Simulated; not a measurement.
# HgF6Na, a composed functional: a self-consistent calculation at fixed positions

Program: an electronic-structure code (development build), plane waves with its own PAW datasets. The cell is a known structure type with other elements put in, then strained and with its atoms displaced. It was generated, and needn't be a real material.

## Input

Lengths are in Å, energies in eV and positions fractional. Keys for the starting density, mixing and convergence are left out.

```yaml
crystal:
  lattice:
    - [0.012462, 4.199451, 3.993652]
    - [4.057053, 0.01508, 3.991033]
    - [4.096036, 4.235816, -0.023903]
  atoms:
    - { symbol: Hg, position: [0.999438, 0.994876, 0.002559] }
    - { symbol: F, position: [0.788888, 0.203029, 0.226188] }
    - { symbol: F, position: [0.226988, 0.780583, 0.233831] }
    - { symbol: F, position: [0.217982, 0.78222, 0.785379] }
    - { symbol: F, position: [0.784706, 0.22096, 0.777237] }
    - { symbol: F, position: [0.20595, 0.227046, 0.78646] }
    - { symbol: F, position: [0.792457, 0.771365, 0.210899] }
    - { symbol: Na, position: [0.489759, 0.493893, 0.505526] }
kpoints:
  mp_grid: { grid: [4, 4, 4], shift: [0.0, 0.5, 0.0] }
magnetization:
  spin_polarized: false
scf:
  occupations: { method: fermi_dirac, width: 0.0612 }
  lower_state_search: "off"
hamiltonian:
  pseudopotentials: { kind: paw }
  xc:
    exchange: { pbe: { weight: 1.0, kappa: 1.267, mu: 0.1848 } }
    correlation: pbe
basis:
  ecutwfc: 420
```

## Result

- Free energy: -20075.1215 eV per cell, -2509.3902 eV per atom (its zero depends on the PAW datasets)
- Energy extrapolated to zero smearing: -20075.0876 eV per cell
- Valence electrons: 71
- k-points at the start of the run: 32
- Spin: not polarised

Electrons near each atom are the smooth valence density's integral over a sphere (radii in Å: Hg 1.40, F 0.96, Na 1.40). The spheres may overlap, only waves up to 11 Å⁻¹ are summed, and the values aren't ionic charges.

| Atom | Electrons |
|---|---|
| Hg 1 | 21.24 |
| F 2 | 6.83 |
| F 3 | 6.73 |
| F 4 | 6.84 |
| F 5 | 6.77 |
| F 6 | 6.84 |
| F 7 | 6.87 |
| Na 8 | 8.32 |

Long-wave Fourier components of the smooth valence density, as its integral over the cell times exp(-iG·r), in electrons:

| h k l | d, Å | Re | Im |
|---|---|---|---|
| 0 0 1 | 4.763 | 15.3 | -0.12 |
| 1 1 1 | 4.726 | 14.7 | -0.36 |
| 1 0 0 | 4.709 | 16.7 | -0.59 |
| 0 1 0 | 4.704 | 15.4 | 0.36 |
| 1 0 1 | 4.210 | 35.1 | 0.33 |
| 0 1 1 | 4.070 | 35.5 | -0.18 |
| 1 1 0 | 4.004 | 35.2 | 0.95 |
| 1 1 2 | 2.944 | 8.91 | 2.19 |
| 0 1 -1 | 2.909 | 8.80 | 1.66 |
| 1 -1 0 | 2.908 | 9.39 | 0.80 |
| 2 1 1 | 2.894 | 9.11 | 1.73 |
| 1 0 -1 | 2.864 | 9.83 | 0.75 |
| 1 2 1 | 2.845 | 9.12 | -0.12 |
| 1 0 2 | 2.533 | 3.36 | 0.10 |

This state isn't known to be the ground state.
